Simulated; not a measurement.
# O4S, PBE: a self-consistent calculation at fixed positions

Program: an electronic-structure code (development build), plane waves with its own PAW datasets. The cell is strained, with displaced atoms. It was generated, and needn't be a real material.

## Input

Lengths are in Å, energies in eV and positions fractional. Keys for the starting density, mixing and convergence are left out.

```yaml
crystal:
  lattice:
    - [0.003535, 3.528741, 3.562541]
    - [3.572553, 0.016078, 3.549998]
    - [3.552728, 3.496373, 0.035903]
  atoms:
    - { symbol: O, position: [0.128676, 0.118458, 0.114895] }
    - { symbol: O, position: [0.646251, 0.121882, 0.113381] }
    - { symbol: O, position: [0.121336, 0.120524, 0.63931] }
    - { symbol: O, position: [0.110567, 0.644952, 0.123009] }
    - { symbol: S, position: [0.001365, 0.000671, 0.999622] }
kpoints:
  mp_grid: { grid: [5, 5, 5], shift: [0.0, 0.5, 0.5] }
magnetization:
  spin_polarized: false
scf:
  occupations: { method: methfessel_paxton, width: 0.031 }
  lower_state_search: "off"
hamiltonian:
  pseudopotentials: { kind: paw }
  xc: pbe
basis:
  ecutwfc: 420
```

## Result

- Free energy: -3163.9589 eV per cell, -632.7918 eV per atom (its zero depends on the PAW datasets)
- Energy extrapolated to zero smearing: -3163.9589 eV per cell
- Valence electrons: 30
- k-points at the start of the run: 63
- Spin: not polarised

Electrons near each atom are the smooth valence density's integral over a sphere (radii in Å: O 0.95, S 1.32). The spheres may overlap, only waves up to 11 Å⁻¹ are summed, and the values aren't ionic charges.

| Atom | Electrons |
|---|---|
| O 1 | 5.74 |
| O 2 | 5.78 |
| O 3 | 5.77 |
| O 4 | 5.79 |
| S 5 | 10.49 |

Long-wave Fourier components of the smooth valence density, as its integral over the cell times exp(-iG·r), in electrons:

| h k l | d, Å | Re | Im |
|---|---|---|---|
| 1 1 1 | 4.103 | 11.2 | 6.54 |
| 1 0 0 | 4.097 | 11.4 | -6.46 |
| 0 1 0 | 4.077 | 11.3 | -6.48 |
| 0 0 1 | 4.047 | 11.3 | -6.33 |
| 0 1 1 | 3.561 | 4.71 | 0.01 |
| 1 1 0 | 3.538 | 3.95 | -0.05 |
| 1 0 1 | 3.504 | 4.17 | 0.00 |
| 1 2 1 | 2.518 | 1.69 | -0.05 |
| 2 1 1 | 2.507 | 1.64 | 0.61 |
| 1 -1 0 | 2.503 | 1.71 | -0.51 |
| 1 0 -1 | 2.502 | 1.68 | 0.30 |
| 1 1 2 | 2.492 | 1.66 | 0.01 |
| 0 1 -1 | 2.473 | 1.59 | -0.22 |
| 0 2 1 | 2.147 | -3.27 | -4.65 |

This state isn't known to be the ground state.
